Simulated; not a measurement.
# Fe2Bi4, RPBE: a self-consistent calculation at fixed positions

Program: an electronic-structure code (development build), plane waves with its own PAW datasets. The cell is a known structure type with other elements put in, at an estimated volume. It was generated, and needn't be a real material.

## Input

Lengths are in Å, energies in eV and positions fractional. Keys for the starting density, mixing and convergence are left out.

```yaml
crystal:
  lattice:
    - [-3.175178, 3.175178, 2.716137]
    - [3.175178, -3.175178, 2.716137]
    - [3.175178, 3.175178, -2.716137]
  atoms:
    - { symbol: Fe, position: [0.25, 0.25, 0.0] }
    - { symbol: Fe, position: [0.75, 0.75, 0.0] }
    - { symbol: Bi, position: [0.6529, 0.1529, 0.8058] }
    - { symbol: Bi, position: [0.1529, 0.3471, 0.5] }
    - { symbol: Bi, position: [0.3471, 0.8471, 0.1942] }
    - { symbol: Bi, position: [0.8471, 0.6529, 0.5] }
kpoints:
  mp_grid: { grid: [4, 4, 4], shift: [0.0, 0.0, 0.0] }
magnetization:
  spin_polarized: false
scf:
  occupations: { method: methfessel_paxton, width: 0.0516 }
  lower_state_search: "off"
hamiltonian:
  pseudopotentials: { kind: paw }
  xc: rpbe
basis:
  ecutwfc: 420
```

## Result

- Free energy: -58613.6710 eV per cell, -9768.9452 eV per atom (its zero depends on the PAW datasets)
- Energy extrapolated to zero smearing: -58613.6709 eV per cell
- Valence electrons: 92
- k-points at the start of the run: 13
- Spin: not polarised

Electrons near each atom are the smooth valence density's integral over a sphere (radii in Å: Fe 1.40, Bi 1.40). The spheres may overlap, only waves up to 11 Å⁻¹ are summed, and the values aren't ionic charges.

| Atom | Electrons |
|---|---|
| Fe 1 | 15.89 |
| Fe 2 | 15.89 |
| Bi 3 | 13.10 |
| Bi 4 | 13.10 |
| Bi 5 | 13.10 |
| Bi 6 | 13.10 |

Long-wave Fourier components of the smooth valence density, as the integral over the cell of the density times exp(-iG·r), in electrons:

| h k l | d, Å | Re | Im |
|---|---|---|---|
| 1 -1 0 | 4.490 | 13.0 | 0.00 |
| 0 0 1 | 4.490 | 13.0 | 0.00 |
| 1 -1 1 | 3.175 | 12.3 | 0.00 |
| 1 -1 -1 | 3.175 | 12.3 | 0.00 |
| 1 1 -1 | 2.716 | 6.47 | 0.00 |
| 0 1 1 | 2.517 | 19.6 | 0.00 |
| 0 1 -2 | 2.517 | -19.6 | 0.00 |
| 1 0 1 | 2.517 | -19.6 | 0.00 |
| 1 0 -2 | 2.517 | 19.6 | 0.00 |
| 1 -2 0 | 2.517 | -19.6 | 0.00 |
| 1 -2 1 | 2.517 | 19.6 | 0.00 |
| 2 -1 0 | 2.517 | 19.6 | 0.00 |
| 2 -1 -1 | 2.517 | -19.6 | 0.00 |
| 0 2 -1 | 2.324 | -26.7 | 0.00 |

This state isn't known to be the ground state. Spin polarisation was switched off, and a magnetic state may lie much lower.
